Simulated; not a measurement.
# TeCl2Cu3S3, PBE: a self-consistent calculation at fixed positions

Program: an electronic-structure code (development build), plane waves with its own PAW datasets. The cell is a crystal's, with a point defect. It was generated, and needn't be a real material.

## Input

Lengths are in Å, energies in eV and positions fractional. Keys for the starting density, mixing and convergence are left out.

```yaml
crystal:
  lattice:
    - [3.720956, 2.348552, 3.429303]
    - [-3.800175, 2.222377, 3.59071]
    - [-0.148881, -4.336109, 3.366106]
  atoms:
    - { symbol: Te, position: [0.275121, 0.244728, 0.235084] }
    - { symbol: Cl, position: [0.548455, 0.556724, 0.609339] }
    - { symbol: Cu, position: [0.772873, 0.205387, 0.764357] }
    - { symbol: Cu, position: [0.729956, 0.788266, 0.205208] }
    - { symbol: Cu, position: [0.19039, 0.753817, 0.778189] }
    - { symbol: S, position: [0.965694, 0.490392, 0.986698] }
    - { symbol: S, position: [0.987522, 0.9796, 0.468591] }
    - { symbol: S, position: [0.439426, 0.929677, 0.998632] }
    - { symbol: Cl, position: [0.220755, 0.244256, 0.688672] }
kpoints:
  mp_grid: { grid: [3, 3, 4], shift: [0.0, 0.0, 0.0] }
magnetization:
  spin_polarized: false
scf:
  occupations: { method: cold, width: 0.0139 }
  lower_state_search: "off"
hamiltonian:
  pseudopotentials: { kind: paw }
  xc: pbe
total_charge: 1
basis:
  ecutwfc: 420
```

## Result

- Free energy: -31726.8165 eV per cell, -3525.2018 eV per atom (its zero depends on the PAW datasets)
- Energy extrapolated to zero smearing: -31726.8164 eV per cell
- Valence electrons: 104
- k-points at the start of the run: 19
- Spin: not polarised

Electrons near each atom are the smooth valence density's integral over a sphere (radii in Å: Te 1.40, Cl 1.28, Cu 1.40, S 1.32). The spheres may overlap, only waves up to 11 Å⁻¹ are summed, and the values aren't ionic charges.

| Atom | Electrons |
|---|---|
| Te 1 | 13.99 |
| Cl 2 | 6.21 |
| Cu 3 | 18.31 |
| Cu 4 | 18.57 |
| Cu 5 | 18.69 |
| S 6 | 5.33 |
| S 7 | 5.29 |
| S 8 | 5.57 |
| Cl 9 | 6.31 |

Long-wave Fourier components of the smooth valence density, as its integral over the cell times exp(-iG·r), in electrons:

| h k l | d, Å | Re | Im |
|---|---|---|---|
| 0 1 0 | 5.623 | 8.82 | 3.06 |
| 1 0 0 | 5.546 | 5.01 | 1.03 |
| 0 0 1 | 5.465 | 8.81 | 12.9 |
| 1 1 0 | 4.174 | 0.38 | 3.96 |
| 0 1 1 | 4.118 | 7.74 | 3.25 |
| 1 0 1 | 3.924 | 6.68 | 11.2 |
| 1 0 -1 | 3.862 | -6.20 | -7.31 |
| 1 -1 0 | 3.756 | 1.81 | 4.35 |
| 0 1 -1 | 3.746 | -5.57 | 8.71 |
| 1 1 1 | 3.457 | -12.2 | 51.8 |
| 1 1 -1 | 3.193 | -7.80 | -49.6 |
| 1 -1 -1 | 3.174 | -13.8 | 45.1 |
| 1 -1 1 | 3.023 | -8.44 | -43.5 |
| 0 2 0 | 2.812 | -42.0 | -0.50 |

This state isn't known to be the ground state.
